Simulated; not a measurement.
# O2TeOs2, r2SCAN with spin-orbit coupling: a self-consistent calculation at fixed positions

Program: an electronic-structure code (development build), plane waves with its own PAW datasets. The cell is a known structure type with other elements put in, then strained and with its atoms displaced. It was generated, and needn't be a real material.

## Input

Lengths are in Å, energies in eV and positions fractional. Keys for the starting density, mixing and convergence are left out.

```yaml
crystal:
  lattice:
    - [-0.028118, 3.549518, -0.055564]
    - [3.517904, -0.028118, 0.015049]
    - [1.721093, 1.848576, -5.544225]
  atoms:
    - { symbol: O, position: [0.271639, 0.790559, 0.490296] }
    - { symbol: O, position: [0.755476, 0.289453, 0.515922] }
    - { symbol: Te, position: [0.019041, 0.992615, 0.998177] }
    - { symbol: Os, position: [0.353312, 0.333168, 0.3421], spin: 2, spin_axis: [0.2825, 0.30342, -0.91002] }
    - { symbol: Os, position: [0.690418, 0.652315, 0.684539], spin: 2, spin_axis: [0.2825, 0.30342, -0.91002] }
kpoints:
  mp_grid: { grid: [5, 5, 3], shift: [0.5, 0.5, 0.0] }
magnetization:
  noncollinear: true
  spin_orbit: true
scf:
  occupations: { method: fermi_dirac, width: 0.1326 }
hamiltonian:
  pseudopotentials: { kind: paw_fr }
  xc: r2scan
basis:
  ecutwfc: 500
```

## Result

- Free energy: -30857.8159 eV per cell, -6171.5632 eV per atom (its zero depends on the PAW datasets)
- Energy extrapolated to zero smearing: -30857.7127 eV per cell
- Valence electrons: 60
- k-points at the start of the run: 75
- Spin: spinor wavefunctions
- Total spin moment of the cell: about (0.0, 0.0, 0.0) μB

Electrons near each atom are the smooth valence density's integral over a sphere (radii in Å: O 0.95, Te 1.40, Os 1.40). The spheres may overlap, only waves up to 11 Å⁻¹ are summed, and the values aren't ionic charges. The spin moments are the program's own, under a smooth weight round each atom that overlaps its neighbours', so an atom can show some of a neighbour's spin and they needn't add up to the total.

| Atom | Electrons | Spin moment (x, y, z), μB |
|---|---|---|
| O 1 | 5.94 | 0.00, 0.00, 0.00 |
| O 2 | 5.95 | 0.00, 0.00, 0.00 |
| Te 3 | 14.10 | 0.00, 0.00, 0.00 |
| Os 4 | 15.32 | 0.00, 0.00, 0.00 |
| Os 5 | 15.25 | 0.01, 0.01, -0.02 |

Long-wave Fourier components of the smooth valence density, as its integral over the cell times exp(-iG·r), in electrons:

| h k l | d, Å | Re | Im |
|---|---|---|---|
| 0 0 1 | 5.522 | -10.0 | 1.42 |
| 1 0 1 | 3.409 | -0.59 | 1.32 |
| 0 1 0 | 3.360 | -0.59 | -0.06 |
| 1 0 0 | 3.347 | -0.06 | 0.17 |
| 0 1 1 | 3.344 | 1.11 | 0.72 |
| 0 0 2 | 2.761 | 7.92 | 1.38 |
| 1 0 2 | 2.596 | 23.5 | -5.49 |
| 0 1 -1 | 2.554 | 22.2 | 2.39 |
| 0 1 2 | 2.533 | 21.5 | -0.89 |
| 1 -1 0 | 2.518 | 14.9 | -5.39 |
| 1 0 -1 | 2.515 | 23.5 | -1.89 |
| 1 1 1 | 2.478 | 15.1 | -0.36 |
| 1 -1 1 | 2.316 | 8.74 | 1.34 |
| 1 1 2 | 2.275 | 7.53 | -1.33 |

This state isn't known to be the ground state.
